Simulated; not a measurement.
# S2Ce2F2, a composed functional: a self-consistent calculation at fixed positions

Program: an electronic-structure code (development build), plane waves with its own PAW datasets. The cell matches entry 1532162 of the Crystallography Open Database, at 0.975 times its volume per atom.

## Input

Lengths are in Å, energies in eV and positions fractional. Keys for the starting density, mixing and convergence are left out.

```yaml
crystal:
  lattice:
    - [3.967448, 0.0, 0.0]
    - [0.0, 3.967448, 0.0]
    - [0.0, 0.0, 6.9031]
  atoms:
    - { symbol: S, position: [0.25, 0.25, 0.6493] }
    - { symbol: S, position: [0.75, 0.75, 0.3507] }
    - { symbol: Ce, position: [0.25, 0.25, 0.22921], spin: 1.0 }
    - { symbol: Ce, position: [0.75, 0.75, 0.77079], spin: 1.0 }
    - { symbol: F, position: [0.75, 0.25, 0.0] }
    - { symbol: F, position: [0.25, 0.75, 0.0] }
kpoints:
  mp_grid: { grid: [5, 5, 3], shift: [0, 0, 0] }
magnetization:
  spin_polarized: true
scf:
  occupations: { method: fermi_dirac }
hamiltonian:
  pseudopotentials: { kind: paw }
  xc:
    exchange: pbe
    correlation: pbe
    exx: { coeff: 0.397, omega: 0.124 }
basis:
  ecutwfc: 420
```

## Result

- Free energy: -16599.2599 eV per cell, -2766.5433 eV per atom (its zero depends on the PAW datasets)
- Energy extrapolated to zero smearing: -16599.2599 eV per cell
- Valence electrons: 50
- k-points at the start of the run: 12
- Spin: collinear
- Total spin moment of the cell: about 2.0 μB

Electrons near each atom are the smooth valence density's integral over a sphere (radii in Å: S 1.32, Ce 1.40, F 0.96). The spheres may overlap, only waves up to 11 Å⁻¹ are summed, and the values aren't ionic charges. The spin moments are the program's own, from other spheres that don't overlap.

| Atom | Electrons | Spin moment, μB |
|---|---|---|
| S 1 | 5.48 | -0.01 |
| S 2 | 5.48 | -0.01 |
| Ce 3 | 9.16 | 0.96 |
| Ce 4 | 9.16 | 0.96 |
| F 5 | 6.79 | 0.00 |
| F 6 | 6.79 | 0.00 |

Long-wave Fourier components of the smooth valence density, as its integral over the cell times exp(-iG·r), in electrons:

| h k l | d, Å | Re | Im |
|---|---|---|---|
| 0 0 1 | 6.903 | 9.66 | 0.00 |
| 0 0 2 | 3.452 | -1.14 | 0.00 |
| 0 1 1 | 3.440 | -5.63 | 0.00 |
| 0 1 -1 | 3.440 | 5.63 | 0.00 |
| 1 0 1 | 3.440 | -5.63 | 0.00 |
| 1 0 -1 | 3.440 | 5.63 | 0.00 |
| 1 1 0 | 2.805 | -2.23 | 0.00 |
| 1 -1 0 | 2.805 | 2.23 | 0.00 |
| 0 1 2 | 2.604 | -5.64 | 0.00 |
| 0 1 -2 | 2.604 | 5.64 | 0.00 |
| 1 0 2 | 2.604 | -5.64 | 0.00 |
| 1 0 -2 | 2.604 | 5.64 | 0.00 |
| 1 1 1 | 2.599 | 11.6 | 0.00 |
| 1 1 -1 | 2.599 | 11.6 | 0.00 |

This state isn't known to be the ground state. An open f shell has many self-consistent states, and a run often ends in a higher one.
